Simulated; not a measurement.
# Ga2Ca4, a composed functional: a self-consistent calculation at fixed positions

Program: an electronic-structure code (development build), plane waves with its own PAW datasets. The cell is a known structure type with other elements put in, at an estimated volume. It was generated, and needn't be a real material.

## Input

Lengths are in Å, energies in eV and positions fractional. Keys for the starting density, mixing and convergence are left out.

```yaml
crystal:
  lattice:
    - [2.72982, 4.728185, 0.0]
    - [-2.72982, 4.728185, 0.0]
    - [0.0, 0.0, 7.109329]
  atoms:
    - { symbol: Ga, position: [0.3333, 0.3334, 0.276] }
    - { symbol: Ga, position: [0.6666, 0.6667, 0.776] }
    - { symbol: Ca, position: [0.0, 0.0, 0.028] }
    - { symbol: Ca, position: [0.0, 0.0, 0.528] }
    - { symbol: Ca, position: [0.3333, 0.3334, 0.796] }
    - { symbol: Ca, position: [0.6666, 0.6667, 0.296] }
kpoints:
  mp_grid: { grid: [2, 2, 2], shift: [0, 0, 0] }
magnetization:
  spin_polarized: false
scf:
  occupations: { method: fermi_dirac }
hamiltonian:
  pseudopotentials: { kind: paw }
  xc:
    exchange: pbe
    correlation: pbe
    exx: { coeff: 0.126, omega: 0.169 }
basis:
  ecutwfc: 420
```

## Result

The hybrid ran on the mesh above. Its free energy and density were then corrected to a 4×4×3 mesh, by adding the change that a PBE run showed between the two meshes.

- Free energy: -14837.0771 eV per cell, -2472.8462 eV per atom (its zero depends on the PAW datasets)
- Valence electrons: 66
- k-points at the start of the run: 6
- Spin: not polarised

Electrons near each atom are the smooth valence density's integral over a sphere (radii in Å: Ga 1.40, Ca 1.40). The spheres may overlap, only waves up to 11 Å⁻¹ are summed, and the values aren't ionic charges.

| Atom | Electrons |
|---|---|
| Ga 1 | 11.82 |
| Ga 2 | 11.82 |
| Ca 3 | 8.35 |
| Ca 4 | 8.35 |
| Ca 5 | 8.40 |
| Ca 6 | 8.40 |

Long-wave Fourier components of the smooth valence density, as its integral over the cell times exp(-iG·r), in electrons:

| h k l | d, Å | Re | Im |
|---|---|---|---|
| 0 1 0 | 4.728 | -3.67 | 0.01 |
| 1 0 0 | 4.728 | -3.67 | -0.01 |
| 1 1 0 | 4.728 | -3.66 | 0.00 |
| 0 1 1 | 3.937 | -6.57 | -0.39 |
| 0 1 -1 | 3.937 | 6.57 | -0.40 |
| 1 0 1 | 3.937 | -6.57 | -0.40 |
| 1 0 -1 | 3.937 | 6.57 | -0.39 |
| 1 1 1 | 3.937 | 6.57 | 0.40 |
| 1 1 -1 | 3.937 | -6.57 | 0.40 |
| 0 0 2 | 3.555 | -17.6 | 8.93 |
| 0 1 2 | 2.841 | 22.7 | -9.37 |
| 0 1 -2 | 2.841 | 22.7 | 9.36 |
| 1 0 2 | 2.841 | 22.7 | -9.36 |
| 1 0 -2 | 2.841 | 22.7 | 9.37 |

This state isn't known to be the ground state.
